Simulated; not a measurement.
# Pt4In2Sr4, revPBE: a self-consistent calculation at fixed positions

Program: an electronic-structure code (development build), plane waves with its own PAW datasets. The cell is strained, with displaced atoms. It was generated, and needn't be a real material.

## Input

Lengths are in Å, energies in eV and positions fractional. Keys for the starting density, mixing and convergence are left out.

```yaml
crystal:
  lattice:
    - [5.159523, 3.021232, -0.01022]
    - [5.144227, -2.995012, -0.002486]
    - [1.908351, 0.01527, -8.121727]
  atoms:
    - { symbol: Pt, position: [0.305862, 0.96503, 0.986421] }
    - { symbol: Pt, position: [0.988313, 0.718001, 0.526383] }
    - { symbol: Pt, position: [0.705948, 0.007588, 0.998522] }
    - { symbol: Pt, position: [0.986041, 0.278204, 0.504858] }
    - { symbol: In, position: [0.127031, 0.893944, 0.7434] }
    - { symbol: In, position: [0.864089, 0.146752, 0.244496] }
    - { symbol: Sr, position: [0.515076, 0.191513, 0.645096] }
    - { symbol: Sr, position: [0.776941, 0.510449, 0.850036] }
    - { symbol: Sr, position: [0.519162, 0.816061, 0.351272] }
    - { symbol: Sr, position: [0.210051, 0.50259, 0.152259] }
kpoints:
  mp_grid: { grid: [4, 4, 3], shift: [0.5, 0.0, 0.0] }
magnetization:
  spin_polarized: false
scf:
  occupations: { method: cold, width: 0.0105 }
  lower_state_search: "off"
hamiltonian:
  pseudopotentials: { kind: paw }
  xc: revpbe
basis:
  ecutwfc: 420
```

## Result

- Free energy: -75542.5501 eV per cell, -7554.2550 eV per atom (its zero depends on the PAW datasets)
- Energy extrapolated to zero smearing: -75542.5501 eV per cell
- Valence electrons: 138
- k-points at the start of the run: 24
- Spin: not polarised

Electrons near each atom are the smooth valence density's integral over a sphere (radii in Å: Pt 1.40, In 1.40, Sr 1.40). The spheres may overlap, only waves up to 11 Å⁻¹ are summed, and the values aren't ionic charges.

| Atom | Electrons |
|---|---|
| Pt 1 | 17.03 |
| Pt 2 | 16.98 |
| Pt 3 | 17.01 |
| Pt 4 | 17.01 |
| In 5 | 11.67 |
| In 6 | 11.52 |
| Sr 7 | 8.12 |
| Sr 8 | 8.12 |
| Sr 9 | 8.08 |
| Sr 10 | 8.07 |

Long-wave Fourier components of the smooth valence density, as its integral over the cell times exp(-iG·r), in electrons:

| h k l | d, Å | Re | Im |
|---|---|---|---|
| 0 0 1 | 8.119 | -0.28 | 4.69 |
| 1 0 0 | 5.169 | 23.7 | 4.95 |
| 0 1 0 | 5.149 | 29.9 | 1.10 |
| 1 1 0 | 5.014 | 1.05 | -2.12 |
| 1 1 1 | 4.786 | 2.11 | 0.24 |
| 1 0 1 | 4.620 | -23.0 | 0.27 |
| 0 1 1 | 4.596 | 16.1 | 5.10 |
| 1 0 -1 | 4.140 | -31.6 | -4.30 |
| 0 1 -1 | 4.137 | 28.4 | 0.29 |
| 0 0 2 | 4.060 | 27.2 | -4.18 |
| 1 1 -1 | 3.885 | 0.50 | -0.40 |
| 1 1 2 | 3.584 | 1.12 | -1.18 |
| 1 0 2 | 3.398 | -1.10 | -4.79 |
| 0 1 2 | 3.384 | 2.98 | 4.95 |

This state isn't known to be the ground state.
